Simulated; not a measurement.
# Se4Nb2Na2, PBE with spin-orbit coupling: a self-consistent calculation at fixed positions

Program: an electronic-structure code (development build), plane waves with its own PAW datasets. The cell matches entry 1538426 of the Crystallography Open Database, at 0.983 times its volume per atom.

## Input

Lengths are in Å, energies in eV and positions fractional. Keys for the starting density, mixing and convergence are left out.

```yaml
crystal:
  lattice:
    - [1.727896, 2.992799, 0.0]
    - [-1.727896, 2.992799, 0.0]
    - [0.0, 0.0, 15.276668]
  atoms:
    - { symbol: Se, position: [0.3333, 0.3334, 0.141] }
    - { symbol: Se, position: [0.6666, 0.6667, 0.641] }
    - { symbol: Se, position: [0.3333, 0.3334, 0.359] }
    - { symbol: Se, position: [0.6667, 0.6667, 0.859] }
    - { symbol: Nb, position: [0.0, 0.0, 0.25], spin: 1, spin_axis: [0.0, 0.0, 1.0] }
    - { symbol: Nb, position: [0.0, 0.0, 0.75], spin: 1, spin_axis: [0.0, 0.0, 1.0] }
    - { symbol: Na, position: [0.0, 0.0, 0.0] }
    - { symbol: Na, position: [0.0, 0.0, 0.5] }
kpoints:
  mp_grid: { grid: [6, 6, 2], shift: [0.0, 0.0, 0.5] }
magnetization:
  noncollinear: true
  spin_orbit: true
scf:
  occupations: { method: fermi_dirac, width: 0.0107 }
hamiltonian:
  pseudopotentials: { kind: paw_fr }
  xc: pbe
basis:
  ecutwfc: 420
```

## Result

- Free energy: -33964.4054 eV per cell, -4245.5507 eV per atom (its zero depends on the PAW datasets)
- Energy extrapolated to zero smearing: -33964.4054 eV per cell
- Valence electrons: 108
- k-points at the start of the run: 42
- Spin: spinor wavefunctions, with every site's spin moment under 0.01 μB

Electrons near each atom are the smooth valence density's integral over a sphere (radii in Å: Se 1.40, Nb 1.40, Na 1.40). The spheres may overlap, only waves up to 11 Å⁻¹ are summed, and the values aren't ionic charges.

| Atom | Electrons |
|---|---|
| Se 1 | 15.24 |
| Se 2 | 15.24 |
| Se 3 | 15.24 |
| Se 4 | 15.24 |
| Nb 5 | 11.48 |
| Nb 6 | 11.48 |
| Na 7 | 8.30 |
| Na 8 | 8.30 |

Long-wave Fourier components of the smooth valence density, as its integral over the cell times exp(-iG·r), in electrons:

| h k l | d, Å | Re | Im |
|---|---|---|---|
| 0 0 2 | 7.638 | -18.4 | 0.00 |
| 0 0 4 | 3.819 | -14.6 | 0.00 |
| 0 1 0 | 2.993 | 5.02 | 0.01 |
| 1 0 0 | 2.993 | 5.02 | 0.00 |
| 1 1 0 | 2.993 | 5.02 | 0.00 |
| 0 1 1 | 2.937 | -28.8 | 0.01 |
| 0 1 -1 | 2.937 | 28.8 | -0.01 |
| 1 0 1 | 2.937 | -28.8 | 0.00 |
| 1 0 -1 | 2.937 | 28.8 | 0.01 |
| 1 1 1 | 2.937 | 28.8 | 0.00 |
| 1 1 -1 | 2.937 | -28.8 | 0.01 |
| 0 1 2 | 2.787 | 4.64 | 0.00 |
| 0 1 -2 | 2.787 | 4.64 | 0.00 |
| 1 0 2 | 2.787 | 4.64 | 0.01 |

This state isn't known to be the ground state.
